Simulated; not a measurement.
# Ni2F6, a composed functional: a self-consistent calculation at fixed positions

Program: an electronic-structure code (development build), plane waves with its own PAW datasets. The cell is a known structure type with other elements put in, at an estimated volume. It was generated, and needn't be a real material.

## Input

Lengths are in Å, energies in eV and positions fractional. Keys for the starting density, mixing and convergence are left out.

```yaml
crystal:
  lattice:
    - [4.8936512, 0.0, 0.0]
    - [-2.4468261, 4.23802748, 0.0]
    - [-2.4468261, 1.41267216, 4.45382914]
  atoms:
    - { symbol: Ni, position: [0.0, 0.0, 0.0] }
    - { symbol: Ni, position: [0.5, 0.5, 0.5] }
    - { symbol: F, position: [0.1175, 0.25, 0.25] }
    - { symbol: F, position: [0.75, 0.6175, 0.25] }
    - { symbol: F, position: [0.3825, 0.8825, 0.25] }
    - { symbol: F, position: [0.8825, 0.75, 0.75] }
    - { symbol: F, position: [0.25, 0.3825, 0.75] }
    - { symbol: F, position: [0.6175, 0.1175, 0.75] }
kpoints:
  mp_grid: { grid: [5, 5, 4], shift: [0.0, 0.0, 0.5] }
magnetization:
  spin_polarized: false
scf:
  occupations: { method: fermi_dirac }
  lower_state_search: "off"
hamiltonian:
  pseudopotentials: { kind: paw }
  xc: { exchange: pbe, correlation: lyp }
basis:
  ecutwfc: 420
```

## Result

- Free energy: -16533.0052 eV per cell, -2066.6256 eV per atom (its zero depends on the PAW datasets)
- Energy extrapolated to zero smearing: -16532.9082 eV per cell
- Valence electrons: 78
- k-points at the start of the run: 30
- Spin: not polarised

Electrons near each atom are the smooth valence density's integral over a sphere (radii in Å: Ni 1.38, F 0.96). The spheres may overlap, only waves up to 11 Å⁻¹ are summed, and the values aren't ionic charges.

| Atom | Electrons |
|---|---|
| Ni 1 | 18.17 |
| Ni 2 | 18.17 |
| F 3 | 6.66 |
| F 4 | 6.66 |
| F 5 | 6.66 |
| F 6 | 6.66 |
| F 7 | 6.66 |
| F 8 | 6.66 |

Long-wave Fourier components of the smooth valence density, as its integral over the cell times exp(-iG·r), in electrons:

| h k l | d, Å | Re | Im |
|---|---|---|---|
| 1 -1 0 | 3.579 | 32.5 | 0.00 |
| 0 1 1 | 3.579 | 32.5 | 0.00 |
| 1 0 -1 | 3.579 | 32.5 | 0.00 |
| 0 1 -1 | 2.623 | 21.4 | 0.00 |
| 1 0 1 | 2.623 | 21.4 | 0.00 |
| 1 -1 -2 | 2.623 | 21.4 | 0.00 |
| 2 -1 -1 | 2.447 | 10.3 | 0.00 |
| 1 1 0 | 2.447 | 10.3 | 0.00 |
| 1 -2 -1 | 2.447 | 10.3 | 0.00 |
| 0 0 2 | 2.227 | -3.75 | 0.00 |
| 2 -1 0 | 2.144 | 21.0 | 0.00 |
| 1 1 1 | 2.144 | -21.0 | 0.00 |
| 1 1 -1 | 2.144 | 21.0 | 0.00 |
| 1 -2 0 | 2.144 | -21.0 | 0.00 |

This state isn't known to be the ground state.
